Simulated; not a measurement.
# F6LaRb2Ba, r2SCAN +U: a self-consistent calculation at fixed positions

Program: an electronic-structure code (development build), plane waves with its own PAW datasets. The cell is a known structure type with other elements put in, at an estimated volume. It was generated, and needn't be a real material.

## Input

Lengths are in Å, energies in eV and positions fractional. Keys for the starting density, mixing and convergence are left out.

```yaml
crystal:
  lattice:
    - [0.0, 4.5287, 4.5287]
    - [4.5287, 0.0, 4.5287]
    - [4.5287, 4.5287, 0.0]
  atoms:
    - { symbol: F, position: [0.7807, 0.2193, 0.2193] }
    - { symbol: F, position: [0.2193, 0.7807, 0.2193] }
    - { symbol: F, position: [0.2193, 0.7807, 0.7807] }
    - { symbol: F, position: [0.7807, 0.2193, 0.7807] }
    - { symbol: F, position: [0.2193, 0.2193, 0.7807] }
    - { symbol: F, position: [0.7807, 0.7807, 0.2193] }
    - { symbol: La, position: [0.0, 0.0, 0.0] }
    - { symbol: Rb, position: [0.25, 0.25, 0.25] }
    - { symbol: Rb, position: [0.75, 0.75, 0.75] }
    - { symbol: Ba, position: [0.5, 0.5, 0.5] }
kpoints:
  mp_grid: { grid: [4, 4, 4], shift: [0.0, 0.0, 0.0] }
magnetization:
  spin_polarized: false
scf:
  occupations: { method: methfessel_paxton, width: 0.0446 }
  lower_state_search: "off"
hamiltonian:
  pseudopotentials: { kind: paw }
  xc: r2scan
  hubbard:
    projectors: all-electron-ortho-atomic
    sites: [{ species: La, l: f, u_eff: 1.01 }]
basis:
  ecutwfc: 500
```

## Result

- Free energy: -23652.9345 eV per cell, -2365.2934 eV per atom (its zero depends on the PAW datasets)
- Energy extrapolated to zero smearing: -23652.9344 eV per cell
- Valence electrons: 81
- k-points at the start of the run: 8
- Spin: not polarised

Electrons near each atom are the smooth valence density's integral over a sphere (radii in Å: F 0.96, La 1.40, Rb 1.40, Ba 1.40). The spheres may overlap, only waves up to 11 Å⁻¹ are summed, and the values aren't ionic charges.

| Atom | Electrons |
|---|---|
| F 1 | 6.85 |
| F 2 | 6.85 |
| F 3 | 6.85 |
| F 4 | 6.85 |
| F 5 | 6.85 |
| F 6 | 6.85 |
| La 7 | 9.61 |
| Rb 8 | 7.47 |
| Rb 9 | 7.47 |
| Ba 10 | 7.44 |

Eigenvalues of the Hubbard occupation matrices (for one spin):

- La 7 4f: 0.00 0.02 0.02 0.02 0.06 0.06 0.06

Long-wave Fourier components of the smooth valence density, as its integral over the cell times exp(-iG·r), in electrons:

| h k l | d, Å | Re | Im |
|---|---|---|---|
| 0 0 1 | 5.229 | 8.53 | 0.00 |
| 0 1 0 | 5.229 | 8.53 | 0.00 |
| 1 0 0 | 5.229 | 8.53 | 0.00 |
| 1 1 1 | 5.229 | 8.53 | 0.00 |
| 0 1 1 | 4.529 | 14.4 | 0.00 |
| 1 0 1 | 4.529 | 14.4 | 0.00 |
| 1 1 0 | 4.529 | 14.4 | 0.00 |
| 0 1 -1 | 3.202 | 7.74 | 0.00 |
| 1 0 -1 | 3.202 | 7.74 | 0.00 |
| 1 1 2 | 3.202 | 7.74 | 0.00 |
| 1 -1 0 | 3.202 | 7.74 | 0.00 |
| 1 2 1 | 3.202 | 7.74 | 0.00 |
| 2 1 1 | 3.202 | 7.74 | 0.00 |
| 0 1 2 | 2.731 | -1.02 | 0.00 |

This state isn't known to be the ground state.
